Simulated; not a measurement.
# Rh2MnSn, LDA: a self-consistent calculation at fixed positions

Program: an electronic-structure code (development build), plane waves with its own PAW datasets. The cell is strained, with displaced atoms. It was generated, and needn't be a real material.

## Input

Lengths are in Å, energies in eV and positions fractional. Keys for the starting density, mixing and convergence are left out.

```yaml
crystal:
  lattice:
    - [-0.009185, 3.087255, 3.086529]
    - [3.088611, -0.021038, 3.098383]
    - [3.07444, 3.084938, -0.006867]
  atoms:
    - { symbol: Rh, position: [0.231771, 0.226515, 0.248659] }
    - { symbol: Rh, position: [0.747461, 0.774923, 0.723902] }
    - { symbol: Mn, position: [0.002813, 0.017948, 0.992429] }
    - { symbol: Sn, position: [0.522853, 0.487673, 0.471806] }
kpoints:
  mp_grid: { grid: [5, 5, 5], shift: [0.0, 0.5, 0.5] }
magnetization:
  spin_polarized: false
scf:
  occupations: { method: fermi_dirac, width: 0.028 }
  lower_state_search: "off"
hamiltonian:
  pseudopotentials: { kind: paw }
  xc: lda
basis:
  ecutwfc: 420
```

## Result

- Free energy: -22277.5228 eV per cell, -5569.3807 eV per atom (its zero depends on the PAW datasets)
- Energy extrapolated to zero smearing: -22277.5026 eV per cell
- Valence electrons: 63
- k-points at the start of the run: 63
- Spin: not polarised

Electrons near each atom are the smooth valence density's integral over a sphere (radii in Å: Rh 1.40, Mn 1.40, Sn 1.40). The spheres may overlap, only waves up to 11 Å⁻¹ are summed, and the values aren't ionic charges.

| Atom | Electrons |
|---|---|
| Rh 1 | 16.45 |
| Rh 2 | 16.43 |
| Mn 3 | 14.60 |
| Sn 4 | 12.65 |

Long-wave Fourier components of the smooth valence density, as its integral over the cell times exp(-iG·r), in electrons:

| h k l | d, Å | Re | Im |
|---|---|---|---|
| 0 1 0 | 3.589 | 5.80 | -2.03 |
| 1 0 0 | 3.571 | 3.43 | 1.22 |
| 0 0 1 | 3.567 | 0.37 | -1.26 |
| 1 1 1 | 3.557 | -0.83 | -2.42 |
| 1 0 1 | 3.096 | -2.76 | -2.75 |
| 1 1 0 | 3.096 | -2.65 | -3.28 |
| 0 1 1 | 3.086 | -3.17 | -0.37 |
| 0 1 -1 | 2.196 | 28.7 | -3.24 |
| 1 -1 0 | 2.194 | 28.9 | 0.56 |
| 1 2 1 | 2.187 | 28.1 | 1.58 |
| 1 0 -1 | 2.184 | 28.6 | -2.67 |
| 2 1 1 | 2.183 | 28.5 | 2.13 |
| 1 1 2 | 2.178 | 28.3 | 4.84 |
| 1 -1 1 | 1.874 | 0.06 | 0.86 |

This state isn't known to be the ground state.
